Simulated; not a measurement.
# O8Co4V2, PBE +U: a self-consistent calculation at fixed positions

Program: an electronic-structure code (development build), plane waves with its own PAW datasets. The cell is a known structure type with other elements put in, at an estimated volume. It was generated, and needn't be a real material.

## Input

Lengths are in Å, energies in eV and positions fractional. Keys for the starting density, mixing and convergence are left out.

```yaml
crystal:
  lattice:
    - [4.77139468, 0.0, 0.0]
    - [0.0, 8.50695174, 0.0]
    - [0.0, 0.0, 2.74703625]
  atoms:
    - { symbol: O, position: [0.37, 0.31, 0.0] }
    - { symbol: O, position: [0.63, 0.69, 0.0] }
    - { symbol: O, position: [0.87, 0.19, 0.0] }
    - { symbol: O, position: [0.13, 0.81, 0.0] }
    - { symbol: Co, position: [0.058, 0.32, 0.5] }
    - { symbol: Co, position: [0.942, 0.68, 0.5] }
    - { symbol: Co, position: [0.558, 0.18, 0.5] }
    - { symbol: Co, position: [0.442, 0.82, 0.5] }
    - { symbol: V, position: [0.0, 0.0, 0.0] }
    - { symbol: V, position: [0.5, 0.5, 0.0] }
    - { symbol: O, position: [0.21, 0.05, 0.5] }
    - { symbol: O, position: [0.79, 0.95, 0.5] }
    - { symbol: O, position: [0.71, 0.45, 0.5] }
    - { symbol: O, position: [0.29, 0.55, 0.5] }
kpoints:
  mp_grid: { grid: [4, 2, 7], shift: [0.5, 0.5, 0.5] }
magnetization:
  spin_polarized: true
scf:
  occupations: { method: fermi_dirac }
hamiltonian:
  pseudopotentials: { kind: paw }
  xc: pbe
  hubbard:
    projectors: all-electron-ortho-atomic
    sites:
      - { species: Co, l: d, u_eff: 1.92 }
      - { species: V, l: d, u_eff: 5.18 }
basis:
  ecutwfc: 420
```

## Result

- Free energy: -30847.8218 eV per cell, -2203.4158 eV per atom (its zero depends on the PAW datasets)
- Energy extrapolated to zero smearing: -30847.8215 eV per cell
- Valence electrons: 142
- k-points at the start of the run: 28 (the crystal's symmetry wasn't imposed)
- Spin: collinear
- Total spin moment of the cell: about 0.0 μB

Electrons near each atom are the smooth valence density's integral over a sphere (radii in Å: O 0.95, Co 1.39, V 1.40). The spheres may overlap, only waves up to 11 Å⁻¹ are summed, and the values aren't ionic charges. The spin moments are the program's own, from other spheres that don't overlap.

| Atom | Electrons | Spin moment, μB |
|---|---|---|
| O 1 | 5.97 | -0.01 |
| O 2 | 5.97 | -0.01 |
| O 3 | 5.97 | 0.01 |
| O 4 | 5.97 | 0.01 |
| Co 5 | 17.15 | -2.36 |
| Co 6 | 17.15 | -2.36 |
| Co 7 | 17.15 | 2.36 |
| Co 8 | 17.15 | 2.36 |
| V 9 | 16.11 | -0.70 |
| V 10 | 16.11 | 0.70 |
| O 11 | 6.01 | 0.06 |
| O 12 | 6.01 | 0.06 |
| O 13 | 6.01 | -0.06 |
| O 14 | 6.01 | -0.06 |

Long-wave Fourier components of the smooth valence density, as its integral over the cell times exp(-iG·r), in electrons:

| h k l | d, Å | Re | Im |
|---|---|---|---|
| 0 2 0 | 4.253 | -14.7 | 0.00 |
| 1 1 0 | 4.162 | 7.36 | 0.00 |
| 1 -1 0 | 4.162 | 7.36 | 0.00 |
| 1 2 0 | 3.175 | 12.6 | 0.00 |
| 1 -2 0 | 3.175 | -12.6 | 0.00 |
| 0 0 1 | 2.747 | -32.4 | 0.00 |
| 1 3 0 | 2.438 | 47.1 | 0.00 |
| 1 -3 0 | 2.438 | 47.1 | 0.00 |
| 2 0 0 | 2.386 | 32.2 | 0.00 |
| 0 2 1 | 2.308 | 18.1 | 0.00 |
| 0 2 -1 | 2.308 | 18.1 | 0.00 |
| 2 1 0 | 2.297 | -14.5 | 0.00 |
| 2 -1 0 | 2.297 | 14.5 | 0.00 |
| 1 1 1 | 2.293 | 30.3 | 0.00 |

This state isn't known to be the ground state.
